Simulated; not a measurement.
# K2VAlF6, PBE: a self-consistent calculation at fixed positions

Program: an electronic-structure code (development build), plane waves with its own PAW datasets. The cell is a known structure type with other elements put in, at an estimated volume. It was generated, and needn't be a real material.

## Input

Lengths are in Å, energies in eV and positions fractional. Keys for the starting density, mixing and convergence are left out.

```yaml
crystal:
  lattice:
    - [0.0, 3.926746, 3.926746]
    - [3.926746, 0.0, 3.926746]
    - [3.926746, 3.926746, 0.0]
  atoms:
    - { symbol: K, position: [0.25, 0.25, 0.25] }
    - { symbol: K, position: [0.75, 0.75, 0.75] }
    - { symbol: V, position: [0.5, 0.5, 0.5] }
    - { symbol: Al, position: [0.0, 0.0, 0.0] }
    - { symbol: F, position: [0.7689, 0.2311, 0.2311] }
    - { symbol: F, position: [0.2311, 0.7689, 0.2311] }
    - { symbol: F, position: [0.2311, 0.7689, 0.7689] }
    - { symbol: F, position: [0.7689, 0.2311, 0.7689] }
    - { symbol: F, position: [0.2311, 0.2311, 0.7689] }
    - { symbol: F, position: [0.7689, 0.7689, 0.2311] }
kpoints:
  mp_grid: { grid: [4, 4, 4], shift: [0.0, 0.0, 0.0] }
magnetization:
  spin_polarized: false
scf:
  occupations: { method: fermi_dirac }
  lower_state_search: "off"
hamiltonian:
  pseudopotentials: { kind: paw }
  xc: pbe
basis:
  ecutwfc: 420
```

## Result

- Free energy: -11383.3889 eV per cell, -1138.3389 eV per atom (its zero depends on the PAW datasets)
- Energy extrapolated to zero smearing: -11383.1897 eV per cell
- Valence electrons: 76
- k-points at the start of the run: 8
- Spin: not polarised

Electrons near each atom are the smooth valence density's integral over a sphere (radii in Å: K 1.40, V 1.40, Al 1.40, F 0.96). The spheres may overlap, only waves up to 11 Å⁻¹ are summed, and the values aren't ionic charges.

| Atom | Electrons |
|---|---|
| K 1 | 7.90 |
| K 2 | 7.90 |
| V 3 | 12.43 |
| Al 4 | 4.63 |
| F 5 | 6.79 |
| F 6 | 6.79 |
| F 7 | 6.79 |
| F 8 | 6.79 |
| F 9 | 6.79 |
| F 10 | 6.79 |

Long-wave Fourier components of the smooth valence density, as its integral over the cell times exp(-iG·r), in electrons:

| h k l | d, Å | Re | Im |
|---|---|---|---|
| 0 1 0 | 4.534 | -4.76 | 0.00 |
| 1 0 0 | 4.534 | -4.76 | 0.00 |
| 1 1 1 | 4.534 | -4.76 | 0.00 |
| 0 0 1 | 4.534 | -4.76 | 0.00 |
| 0 1 1 | 3.927 | 11.0 | 0.00 |
| 1 0 1 | 3.927 | 11.0 | 0.00 |
| 1 1 0 | 3.927 | 11.0 | 0.00 |
| 1 1 2 | 2.777 | 7.79 | 0.00 |
| 1 2 1 | 2.777 | 7.79 | 0.00 |
| 1 -1 0 | 2.777 | 7.79 | 0.00 |
| 2 1 1 | 2.777 | 7.79 | 0.00 |
| 0 1 -1 | 2.777 | 7.79 | 0.00 |
| 1 0 -1 | 2.777 | 7.79 | 0.00 |
| 1 2 2 | 2.368 | -8.04 | 0.00 |

This state isn't known to be the ground state.
